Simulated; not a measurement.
# Sr3V2O8, r2SCAN: a self-consistent calculation at fixed positions

Program: an electronic-structure code (development build), plane waves with its own PAW datasets. The cell is strained, with displaced atoms. It was generated, and needn't be a real material.

## Input

Lengths are in Å, energies in eV and positions fractional. Keys for the starting density, mixing and convergence are left out.

```yaml
crystal:
  lattice:
    - [2.71255526, 1.62321486, 6.47344221]
    - [-2.8177523, 1.67606458, 6.50477326]
    - [-0.00682927, -3.21650823, 6.46906]
  atoms:
    - { symbol: Sr, position: [0.98979135, 0.99917498, 0.991843] }
    - { symbol: Sr, position: [0.8061103, 0.79737501, 0.79289837] }
    - { symbol: Sr, position: [0.20875576, 0.21516898, 0.20467904] }
    - { symbol: V, position: [0.59182919, 0.58512133, 0.57806533] }
    - { symbol: V, position: [0.37682024, 0.41500444, 0.42921626] }
    - { symbol: O, position: [0.66163191, 0.69459996, 0.68686806] }
    - { symbol: O, position: [0.31414774, 0.33345695, 0.34444151] }
    - { symbol: O, position: [0.74025179, 0.22882304, 0.72066021] }
    - { symbol: O, position: [0.72687709, 0.73661528, 0.22372943] }
    - { symbol: O, position: [0.25513905, 0.71285985, 0.73664662] }
    - { symbol: O, position: [0.28909835, 0.75094443, 0.27334127] }
    - { symbol: O, position: [0.75373525, 0.26162178, 0.2739876] }
    - { symbol: O, position: [0.29046402, 0.26337492, 0.74222783] }
kpoints:
  mp_grid: { grid: [4, 4, 4], shift: [0.5, 0.5, 0.0] }
magnetization:
  spin_polarized: false
scf:
  occupations: { method: fermi_dirac }
  lower_state_search: "off"
hamiltonian:
  pseudopotentials: { kind: paw }
  xc: r2scan
basis:
  ecutwfc: 500
```

## Result

- Free energy: -21063.5033 eV per cell, -1620.2695 eV per atom (its zero depends on the PAW datasets)
- Energy extrapolated to zero smearing: -21063.5033 eV per cell
- Valence electrons: 104
- k-points at the start of the run: 32
- Spin: not polarised

Electrons near each atom are the smooth valence density's integral over a sphere (radii in Å: Sr 1.40, V 1.40, O 0.95). The spheres may overlap, only waves up to 11 Å⁻¹ are summed, and the values aren't ionic charges.

| Atom | Electrons |
|---|---|
| Sr 1 | 8.03 |
| Sr 2 | 8.11 |
| Sr 3 | 8.05 |
| V 4 | 15.36 |
| V 5 | 17.27 |
| O 6 | 5.64 |
| O 7 | 6.07 |
| O 8 | 5.82 |
| O 9 | 5.83 |
| O 10 | 5.94 |
| O 11 | 5.86 |
| O 12 | 5.75 |
| O 13 | 6.06 |

Long-wave Fourier components of the smooth valence density, as its integral over the cell times exp(-iG·r), in electrons:

| h k l | d, Å | Re | Im |
|---|---|---|---|
| 1 1 1 | 6.482 | -1.45 | 0.35 |
| 0 1 0 | 4.718 | -13.8 | 0.22 |
| 0 0 1 | 4.711 | -15.5 | 1.27 |
| 1 0 0 | 4.625 | -14.0 | -1.29 |
| 1 1 0 | 4.365 | 6.87 | 2.96 |
| 1 0 1 | 4.314 | 8.63 | 2.55 |
| 0 1 1 | 4.291 | 10.3 | 3.19 |
| 1 2 1 | 3.457 | -12.2 | -1.02 |
| 1 1 2 | 3.425 | -11.5 | 2.34 |
| 2 1 1 | 3.395 | -13.1 | -0.83 |
| 2 2 2 | 3.241 | -24.1 | -4.33 |
| 2 2 1 | 3.050 | 19.4 | 2.73 |
| 1 2 2 | 3.022 | 17.3 | 1.77 |
| 2 1 2 | 3.013 | 20.3 | 2.19 |

This state isn't known to be the ground state.
